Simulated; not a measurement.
# Rh5AsMnCa2Ni2Ge2H2, a composed functional: a self-consistent calculation at fixed positions

Program: an electronic-structure code (development build), plane waves with its own PAW datasets. The cell is a stack of two films. It was generated, and needn't be a real material.

## Input

Lengths are in Å, energies in eV and positions fractional. Keys for the starting density, mixing and convergence are left out.

```yaml
crystal:
  lattice:
    - [3.825118, -0.076831, -0.045997]
    - [-0.076831, 3.762321, -0.096201]
    - [-0.182908, -0.382547, 14.977907]
  atoms:
    - { symbol: Rh, position: [0.51069, 0.211426, 0.17789] }
    - { symbol: Rh, position: [0.015852, 0.706119, 0.176087] }
    - { symbol: Rh, position: [0.508076, 0.208113, 0.36075] }
    - { symbol: Rh, position: [0.013522, 0.695106, 0.359766] }
    - { symbol: Rh, position: [0.517141, 0.695511, 0.058865] }
    - { symbol: As, position: [0.50545, 0.69871, 0.270159] }
    - { symbol: Mn, position: [0.018474, 0.220228, 0.06159] }
    - { symbol: Ca, position: [0.613767, 0.423983, 0.927315] }
    - { symbol: Ca, position: [0.11146, 0.91905, 0.763876] }
    - { symbol: Ni, position: [0.125899, 0.426288, 0.584283] }
    - { symbol: Ni, position: [0.611716, 0.921876, 0.579883] }
    - { symbol: Ge, position: [0.61427, 0.416629, 0.659332] }
    - { symbol: Ge, position: [0.113944, 0.912776, 0.504923] }
    - { symbol: H, position: [0.120835, 0.418783, 0.843526] }
    - { symbol: H, position: [0.611306, 0.913826, 0.847138] }
kpoints:
  mp_grid: { grid: [5, 5, 2], shift: [0.5, 0.5, 0.0] }
magnetization:
  spin_polarized: false
scf:
  occupations: { method: methfessel_paxton, width: 0.1007 }
  lower_state_search: "off"
hamiltonian:
  pseudopotentials: { kind: paw }
  xc: { exchange: { rpbe: 0.47, slater: 0.53 }, correlation: pbe }
basis:
  ecutwfc: 420
```

## Result

- Free energy: -63875.7728 eV per cell, -4258.3849 eV per atom (its zero depends on the PAW datasets)
- Energy extrapolated to zero smearing: -63875.7711 eV per cell
- Valence electrons: 201
- k-points at the start of the run: 26
- Spin: not polarised

Electrons near each atom are the smooth valence density's integral over a sphere (radii in Å: Rh 1.40, As 1.40, Mn 1.40, Ca 1.40, Ni 1.38, Ge 1.40, H 0.66). The spheres may overlap, only waves up to 11 Å⁻¹ are summed, and the values aren't ionic charges.

| Atom | Electrons |
|---|---|
| Rh 1 | 16.77 |
| Rh 2 | 16.74 |
| Rh 3 | 16.47 |
| Rh 4 | 16.66 |
| Rh 5 | 16.61 |
| As 6 | 15.51 |
| Mn 7 | 14.67 |
| Ca 8 | 8.98 |
| Ca 9 | 8.54 |
| Ni 10 | 18.25 |
| Ni 11 | 18.25 |
| Ge 12 | 13.56 |
| Ge 13 | 13.66 |
| H 14 | 0.64 |
| H 15 | 0.64 |

Long-wave Fourier components of the smooth valence density, as its integral over the cell times exp(-iG·r), in electrons:

| h k l | d, Å | Re | Im |
|---|---|---|---|
| 0 0 1 | 14.960 | -20.6 | -36.6 |
| 0 0 2 | 7.480 | 4.48 | -42.5 |
| 0 0 3 | 4.987 | 10.2 | 14.3 |
| 1 0 0 | 3.822 | -13.2 | -1.33 |
| 0 1 0 | 3.756 | -7.57 | 11.4 |
| 0 0 4 | 3.740 | -25.5 | -30.9 |
| 1 0 -1 | 3.726 | -3.15 | 0.20 |
| 0 1 -1 | 3.689 | -22.6 | -6.63 |
| 1 0 1 | 3.680 | -9.15 | 14.7 |
| 0 1 1 | 3.599 | 2.59 | -5.77 |
| 1 0 -2 | 3.439 | 10.2 | -4.54 |
| 0 1 -2 | 3.429 | 11.5 | -10.5 |
| 1 0 2 | 3.368 | 14.3 | -1.83 |
| 0 1 2 | 3.289 | 1.60 | -1.40 |

This state isn't known to be the ground state.
